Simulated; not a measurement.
# Se4Sb4Br4, PBE with spin-orbit coupling: a self-consistent calculation at fixed positions

Program: an electronic-structure code (development build), plane waves with its own PAW datasets. The cell is a known structure type with other elements put in, at an estimated volume. It was generated, and needn't be a real material.

## Input

Lengths are in Å, energies in eV and positions fractional. Keys for the starting density, mixing and convergence are left out.

```yaml
crystal:
  lattice:
    - [8.209296, 0.0, 0.0]
    - [0.0, 9.766065, 0.0]
    - [0.0, 0.0, 4.022459]
  atoms:
    - { symbol: Se, position: [0.835, 0.06, 0.25] }
    - { symbol: Se, position: [0.165, 0.94, 0.75] }
    - { symbol: Se, position: [0.335, 0.44, 0.25] }
    - { symbol: Se, position: [0.665, 0.56, 0.75] }
    - { symbol: Sb, position: [0.118, 0.13, 0.25] }
    - { symbol: Sb, position: [0.882, 0.87, 0.75] }
    - { symbol: Sb, position: [0.618, 0.37, 0.25] }
    - { symbol: Sb, position: [0.382, 0.63, 0.75] }
    - { symbol: Br, position: [0.515, 0.825, 0.25] }
    - { symbol: Br, position: [0.485, 0.175, 0.75] }
    - { symbol: Br, position: [0.015, 0.675, 0.25] }
    - { symbol: Br, position: [0.985, 0.325, 0.75] }
kpoints:
  mp_grid: { grid: [3, 2, 5], shift: [0.0, 0.5, 0.5] }
magnetization:
  noncollinear: true
  spin_orbit: true
scf:
  occupations: { method: fermi_dirac }
hamiltonian:
  pseudopotentials: { kind: paw_fr }
  xc: pbe
basis:
  ecutwfc: 420
```

## Result

- Free energy: -58962.5279 eV per cell, -4913.5440 eV per atom (its zero depends on the PAW datasets)
- Energy extrapolated to zero smearing: -58962.5277 eV per cell
- Valence electrons: 152
- k-points at the start of the run: 6
- Spin: spinor wavefunctions, with every site's spin moment under 0.01 μB

Electrons near each atom are the smooth valence density's integral over a sphere (radii in Å: Se 1.40, Sb 1.40, Br 1.40). The spheres may overlap, only waves up to 11 Å⁻¹ are summed, and the values aren't ionic charges.

| Atom | Electrons |
|---|---|
| Se 1 | 15.11 |
| Se 2 | 15.11 |
| Se 3 | 15.11 |
| Se 4 | 15.11 |
| Sb 5 | 13.01 |
| Sb 6 | 13.01 |
| Sb 7 | 13.01 |
| Sb 8 | 13.01 |
| Br 9 | 6.03 |
| Br 10 | 6.03 |
| Br 11 | 6.03 |
| Br 12 | 6.03 |

Long-wave Fourier components of the smooth valence density, as its integral over the cell times exp(-iG·r), in electrons:

| h k l | d, Å | Re | Im |
|---|---|---|---|
| 1 1 0 | 6.284 | 42.9 | 0.00 |
| 1 -1 0 | 6.284 | 42.9 | 0.00 |
| 0 2 0 | 4.883 | 24.7 | 0.00 |
| 1 2 0 | 4.197 | -0.47 | 0.00 |
| 1 -2 0 | 4.197 | 0.47 | 0.00 |
| 2 0 0 | 4.105 | -3.68 | 0.00 |
| 2 1 0 | 3.784 | -11.4 | 0.00 |
| 2 -1 0 | 3.784 | 11.4 | 0.00 |
| 0 1 1 | 3.719 | -33.8 | 0.00 |
| 0 1 -1 | 3.719 | 33.8 | 0.00 |
| 1 1 1 | 3.388 | 20.1 | 0.00 |
| 1 1 -1 | 3.388 | -20.1 | 0.00 |
| 1 -1 1 | 3.388 | 20.1 | 0.00 |
| 1 -1 -1 | 3.388 | -20.1 | 0.00 |

This state isn't known to be the ground state.
